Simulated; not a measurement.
# Ag2Ga2Se4, r2SCAN: a self-consistent calculation at fixed positions

Program: an electronic-structure code (development build), plane waves with its own PAW datasets. The cell is strained, with displaced atoms. It was generated, and needn't be a real material.

## Input

Lengths are in Å, energies in eV and positions fractional. Keys for the starting density, mixing and convergence are left out.

```yaml
crystal:
  lattice:
    - [0.010545, 5.976222, 0.04839]
    - [6.019146, 0.010545, -0.004527]
    - [3.018957, 2.94944, -5.367568]
  atoms:
    - { symbol: Ag, position: [0.000996, 0.998897, 0.001921] }
    - { symbol: Ag, position: [0.77085, 0.268956, 0.483421] }
    - { symbol: Ga, position: [0.497715, 0.502321, 0.997762] }
    - { symbol: Ga, position: [0.234095, 0.741857, 0.512397] }
    - { symbol: Se, position: [0.361493, 0.409994, 0.758422] }
    - { symbol: Se, position: [0.592979, 0.117681, 0.244073] }
    - { symbol: Se, position: [0.872833, 0.840104, 0.750734] }
    - { symbol: Se, position: [0.153696, 0.609236, 0.258703] }
kpoints:
  mp_grid: { grid: [4, 4, 4], shift: [0.0, 0.0, 0.5] }
magnetization:
  spin_polarized: false
scf:
  occupations: { method: gaussian, width: 0.1399 }
  lower_state_search: "off"
hamiltonian:
  pseudopotentials: { kind: paw }
  xc: r2scan
basis:
  ecutwfc: 500
```

## Result

- Free energy: -44705.0811 eV per cell, -5588.1351 eV per atom (its zero depends on the PAW datasets)
- Energy extrapolated to zero smearing: -44705.0811 eV per cell
- Valence electrons: 128
- k-points at the start of the run: 32
- Spin: not polarised

Electrons near each atom are the smooth valence density's integral over a sphere (radii in Å: Ag 1.40, Ga 1.40, Se 1.40). The spheres may overlap, only waves up to 11 Å⁻¹ are summed, and the values aren't ionic charges.

| Atom | Electrons |
|---|---|
| Ag 1 | 18.07 |
| Ag 2 | 18.06 |
| Ga 3 | 12.17 |
| Ga 4 | 12.19 |
| Se 5 | 15.17 |
| Se 6 | 15.11 |
| Se 7 | 15.17 |
| Se 8 | 15.21 |

Long-wave Fourier components of the smooth valence density, as the integral over the cell of the density times exp(-iG·r), in electrons:

| h k l | d, Å | Re | Im |
|---|---|---|---|
| 0 0 1 | 5.389 | 0.68 | -0.90 |
| 1 0 0 | 5.263 | 5.55 | 0.47 |
| 0 1 1 | 5.259 | 0.70 | 0.20 |
| 0 1 0 | 5.252 | -2.03 | -1.15 |
| 1 0 1 | 5.191 | 0.18 | -1.01 |
| 1 1 1 | 4.248 | 0.10 | 2.82 |
| 1 -1 0 | 4.233 | -0.20 | 2.59 |
| 1 1 0 | 3.353 | 42.7 | 43.9 |
| 1 -1 -1 | 3.349 | 46.6 | -45.5 |
| 1 1 2 | 3.319 | 47.3 | -45.6 |
| 1 -1 1 | 3.309 | 46.9 | 45.8 |
| 1 0 -1 | 3.101 | 0.67 | -6.81 |
| 0 1 2 | 3.087 | 8.91 | -9.65 |
| 0 1 -1 | 3.083 | 12.1 | 6.19 |

This state isn't known to be the ground state.
